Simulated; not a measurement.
# RbAs3Zn4, PBE: a self-consistent calculation at fixed positions

Program: an electronic-structure code (development build), plane waves with its own PAW datasets. The cell is a crystal's, with a point defect. It was generated, and needn't be a real material.

## Input

Lengths are in Å, energies in eV and positions fractional. Keys for the starting density, mixing and convergence are left out.

```yaml
crystal:
  lattice:
    - [4.001933, -0.031059, -0.018823]
    - [-0.031059, 4.17187, 0.026397]
    - [-0.046727, 0.065527, 10.799182]
  atoms:
    - { symbol: Rb, position: [0.004508, 0.981759, 0.516714] }
    - { symbol: As, position: [0.027151, 0.527727, 0.165742] }
    - { symbol: Zn, position: [0.493355, 0.996208, 0.158103] }
    - { symbol: Zn, position: [0.004468, 0.475912, 0.837019] }
    - { symbol: Zn, position: [0.465345, 0.976604, 0.843726] }
    - { symbol: Zn, position: [0.532806, 0.488102, 0.295043] }
    - { symbol: As, position: [0.473963, 0.502735, 0.705281] }
    - { symbol: As, position: [0.982896, 0.038991, 0.98743] }
kpoints:
  mp_grid: { grid: [5, 4, 2], shift: [0.0, 0.5, 0.0] }
magnetization:
  spin_polarized: false
scf:
  occupations: { method: fermi_dirac }
  lower_state_search: "off"
hamiltonian:
  pseudopotentials: { kind: paw }
  xc: pbe
basis:
  ecutwfc: 420
```

## Result

- Free energy: -31111.8029 eV per cell, -3888.9754 eV per atom (its zero depends on the PAW datasets)
- Energy extrapolated to zero smearing: -31111.7467 eV per cell
- Valence electrons: 102
- k-points at the start of the run: 20
- Spin: not polarised

Electrons near each atom are the smooth valence density's integral over a sphere (radii in Å: Rb 1.40, As 1.40, Zn 1.40). The spheres may overlap, only waves up to 11 Å⁻¹ are summed, and the values aren't ionic charges.

| Atom | Electrons |
|---|---|
| Rb 1 | 7.48 |
| As 2 | 14.00 |
| Zn 3 | 11.18 |
| Zn 4 | 11.41 |
| Zn 5 | 11.31 |
| Zn 6 | 11.33 |
| As 7 | 14.16 |
| As 8 | 14.14 |

Long-wave Fourier components of the smooth valence density, as its integral over the cell times exp(-iG·r), in electrons:

| h k l | d, Å | Re | Im |
|---|---|---|---|
| 0 0 1 | 10.798 | 25.0 | 2.15 |
| 0 0 2 | 5.399 | -20.1 | -2.55 |
| 0 1 0 | 4.171 | -6.50 | -0.52 |
| 1 0 0 | 4.002 | -1.63 | -3.61 |
| 0 1 1 | 3.907 | 12.8 | -1.11 |
| 0 1 -1 | 3.875 | 10.2 | -3.14 |
| 1 0 -1 | 3.763 | 8.69 | 0.97 |
| 1 0 1 | 3.741 | 15.6 | -3.13 |
| 0 0 3 | 3.599 | -17.0 | 3.69 |
| 0 1 2 | 3.321 | 36.4 | 0.54 |
| 0 1 -2 | 3.281 | 30.5 | -5.51 |
| 1 0 -2 | 3.229 | 30.6 | 2.25 |
| 1 0 2 | 3.201 | 26.4 | 3.35 |
| 1 -1 0 | 2.910 | -3.59 | 3.06 |

This state isn't known to be the ground state.
